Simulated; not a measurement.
# TiCoSn, a composed functional: a self-consistent calculation at fixed positions

Program: an electronic-structure code (development build), plane waves with its own PAW datasets. The cell matches entry 1540334 of the Crystallography Open Database, at 0.969 times its volume per atom.

## Input

Lengths are in Å, energies in eV and positions fractional. Keys for the starting density, mixing and convergence are left out.

```yaml
crystal:
  lattice:
    - [0.0, 2.972827, 2.972827]
    - [2.972827, 0.0, 2.972827]
    - [2.972827, 2.972827, 0.0]
  atoms:
    - { symbol: Ti, position: [0.25, 0.25, 0.25] }
    - { symbol: Co, position: [0.0, 0.0, 0.0] }
    - { symbol: Sn, position: [0.5, 0.5, 0.5] }
kpoints:
  mp_grid: { grid: [5, 5, 5], shift: [0.0, 0.0, 0.0] }
magnetization:
  spin_polarized: false
scf:
  occupations: { method: fermi_dirac, width: 0.0138 }
  lower_state_search: "off"
hamiltonian:
  pseudopotentials: { kind: paw }
  xc: { exchange: r2scan, correlation: pbe }
basis:
  ecutwfc: 500
```

## Result

- Free energy: -13671.8856 eV per cell, -4557.2952 eV per atom (its zero depends on the PAW datasets)
- Energy extrapolated to zero smearing: -13671.8851 eV per cell
- Valence electrons: 43
- k-points at the start of the run: 10
- Spin: not polarised

Electrons near each atom are the smooth valence density's integral over a sphere (radii in Å: Ti 1.40, Co 1.39, Sn 1.40). The spheres may overlap, only waves up to 11 Å⁻¹ are summed, and the values aren't ionic charges.

| Atom | Electrons |
|---|---|
| Ti 1 | 11.26 |
| Co 2 | 16.69 |
| Sn 3 | 12.58 |

Long-wave Fourier components of the smooth valence density, as its integral over the cell times exp(-iG·r), in electrons:

| h k l | d, Å | Re | Im |
|---|---|---|---|
| 0 0 1 | 3.433 | 4.36 | -8.00 |
| 0 1 0 | 3.433 | 4.36 | -8.00 |
| 1 0 0 | 3.433 | 4.36 | -8.00 |
| 1 1 1 | 3.433 | 4.36 | 8.00 |
| 0 1 1 | 2.973 | 13.4 | 0.00 |
| 1 0 1 | 2.973 | 13.4 | 0.00 |
| 1 1 0 | 2.973 | 13.4 | 0.00 |
| 1 2 1 | 2.102 | 20.7 | 0.00 |
| 2 1 1 | 2.102 | 20.7 | 0.00 |
| 0 1 -1 | 2.102 | 20.7 | 0.00 |
| 1 0 -1 | 2.102 | 20.7 | 0.00 |
| 1 1 2 | 2.102 | 20.7 | 0.00 |
| 1 -1 0 | 2.102 | 20.7 | 0.00 |
| 0 1 2 | 1.793 | 4.18 | 4.08 |

This state isn't known to be the ground state.
